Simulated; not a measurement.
# W2P8, PBE with spin-orbit coupling: a self-consistent calculation at fixed positions

Program: an electronic-structure code (development build), plane waves with its own PAW datasets. The cell is a known structure type with other elements put in, then strained and with its atoms displaced. It was generated, and needn't be a real material.

## Input

Lengths are in Å, energies in eV and positions fractional. Keys for the starting density, mixing and convergence are left out.

```yaml
crystal:
  lattice:
    - [5.310053, -0.038478, 0.01694]
    - [2.695362, -5.617911, -0.003201]
    - [2.033017, -0.02627, -5.339943]
  atoms:
    - { symbol: W, position: [0.064514, 0.86734, 0.742406] }
    - { symbol: W, position: [0.938547, 0.104003, 0.256666] }
    - { symbol: P, position: [0.33928, 0.840531, 0.318407] }
    - { symbol: P, position: [0.817918, 0.817475, 0.16691] }
    - { symbol: P, position: [0.632449, 0.18327, 0.682594] }
    - { symbol: P, position: [0.180568, 0.171696, 0.815427] }
    - { symbol: P, position: [0.504294, 0.550527, 0.79446] }
    - { symbol: P, position: [0.984228, 0.548669, 0.669459] }
    - { symbol: P, position: [0.512686, 0.430867, 0.185552] }
    - { symbol: P, position: [0.052197, 0.459018, 0.308643] }
kpoints:
  mp_grid: { grid: [4, 3, 4], shift: [0.0, 0.5, 0.5] }
magnetization:
  noncollinear: true
  spin_orbit: true
scf:
  occupations: { method: cold, width: 0.0146 }
hamiltonian:
  pseudopotentials: { kind: paw_fr }
  xc: pbe
total_charge: 1
basis:
  ecutwfc: 420
```

## Result

- Free energy: -26877.6080 eV per cell, -2687.7608 eV per atom (its zero depends on the PAW datasets)
- Energy extrapolated to zero smearing: -26877.6080 eV per cell
- Valence electrons: 67
- k-points at the start of the run: 24
- Spin: spinor wavefunctions, with every site's spin moment under 0.01 μB

Electrons near each atom are the smooth valence density's integral over a sphere (radii in Å: W 1.40, P 1.39). The spheres may overlap, only waves up to 11 Å⁻¹ are summed, and the values aren't ionic charges.

| Atom | Electrons |
|---|---|
| W 1 | 12.95 |
| W 2 | 12.93 |
| P 3 | 5.11 |
| P 4 | 5.00 |
| P 5 | 4.97 |
| P 6 | 4.86 |
| P 7 | 4.85 |
| P 8 | 5.01 |
| P 9 | 4.80 |
| P 10 | 4.98 |

Long-wave Fourier components of the smooth valence density, as its integral over the cell times exp(-iG·r), in electrons:

| h k l | d, Å | Re | Im |
|---|---|---|---|
| 0 1 0 | 5.598 | 9.75 | 1.18 |
| 0 0 1 | 5.346 | -1.39 | 0.10 |
| 1 1 0 | 4.562 | 17.9 | 2.38 |
| 1 0 0 | 4.521 | 17.8 | -0.90 |
| 1 1 1 | 4.213 | -5.19 | -0.36 |
| 1 0 1 | 4.171 | 4.46 | 0.21 |
| 0 1 1 | 3.875 | -7.38 | -1.42 |
| 0 1 -1 | 3.858 | 7.13 | 1.17 |
| 1 1 -1 | 3.019 | 4.90 | 0.12 |
| 1 0 -1 | 3.011 | -7.06 | 0.82 |
| 1 2 0 | 3.001 | 7.29 | 0.03 |
| 1 -1 0 | 2.967 | 6.14 | -1.37 |
| 1 2 1 | 2.899 | -19.3 | -2.74 |
| 1 -1 1 | 2.858 | 17.7 | -0.96 |

This state isn't known to be the ground state.
